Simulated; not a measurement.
# Sb3Be6, PBE0: a self-consistent calculation at fixed positions

Program: an electronic-structure code (development build), plane waves with its own PAW datasets. The cell is a known structure type with other elements put in, then strained and with its atoms displaced. It was generated, and needn't be a real material.

## Input

Lengths are in Å, energies in eV and positions fractional. Keys for the starting density, mixing and convergence are left out.

```yaml
crystal:
  lattice:
    - [3.12563, 5.116598, -0.127639]
    - [-2.912976, 4.993822, -0.022537]
    - [-0.060458, -0.049875, 3.413748]
  atoms:
    - { symbol: Sb, position: [0.321772, 0.339113, 0.026035] }
    - { symbol: Sb, position: [0.728493, 0.670923, 0.962506] }
    - { symbol: Be, position: [0.396496, 0.574091, 0.570232] }
    - { symbol: Be, position: [0.60177, 0.016911, 0.506585] }
    - { symbol: Be, position: [0.993352, 0.419568, 0.514114] }
    - { symbol: Be, position: [0.725492, 0.243657, 0.961799] }
    - { symbol: Be, position: [0.268251, 0.970354, 0.993864] }
    - { symbol: Be, position: [0.977404, 0.769171, 0.038676] }
    - { symbol: Sb, position: [0.972691, 0.018298, 0.528741] }
kpoints:
  mp_grid: { grid: [2, 2, 3], shift: [0, 0, 0] }
magnetization:
  spin_polarized: false
scf:
  occupations: { method: fermi_dirac }
hamiltonian:
  pseudopotentials: { kind: paw }
  xc: pbe0
basis:
  ecutwfc: 420
```

## Result

The hybrid ran on the mesh above. Its free energy and density were then corrected to a 4×4×5 mesh, by adding the change that a PBE run showed between the two meshes.

- Free energy: -20008.6629 eV per cell, -2223.1848 eV per atom (its zero depends on the PAW datasets)
- Valence electrons: 57
- k-points at the start of the run: 8
- Spin: not polarised

Electrons near each atom are the smooth valence density's integral over a sphere (radii in Å: Sb 1.40, Be 1.31). The spheres may overlap, only waves up to 11 Å⁻¹ are summed, and the values aren't ionic charges.

| Atom | Electrons |
|---|---|
| Sb 1 | 13.77 |
| Sb 2 | 13.89 |
| Be 3 | 2.04 |
| Be 4 | 2.37 |
| Be 5 | 2.38 |
| Be 6 | 2.67 |
| Be 7 | 2.24 |
| Be 8 | 3.35 |
| Sb 9 | 13.95 |

Long-wave Fourier components of the smooth valence density, as its integral over the cell times exp(-iG·r), in electrons:

| h k l | d, Å | Re | Im |
|---|---|---|---|
| 1 0 0 | 5.274 | 5.26 | 3.51 |
| 0 1 0 | 5.089 | 0.28 | -0.95 |
| 1 1 0 | 5.051 | -3.62 | 4.55 |
| 0 0 1 | 3.411 | 9.72 | 2.97 |
| 1 -1 0 | 3.016 | 24.4 | 0.08 |
| 2 1 0 | 2.992 | 22.0 | -3.54 |
| 1 0 -1 | 2.925 | -9.09 | -2.33 |
| 1 2 0 | 2.890 | 24.2 | -4.29 |
| 1 1 -1 | 2.865 | -21.1 | 0.79 |
| 0 1 1 | 2.853 | -18.4 | 2.52 |
| 0 1 -1 | 2.815 | -13.2 | 0.24 |
| 1 0 1 | 2.808 | -15.7 | 0.79 |
| 1 1 1 | 2.790 | -16.0 | 2.68 |
| 2 0 0 | 2.637 | -4.87 | 6.97 |

This state isn't known to be the ground state.
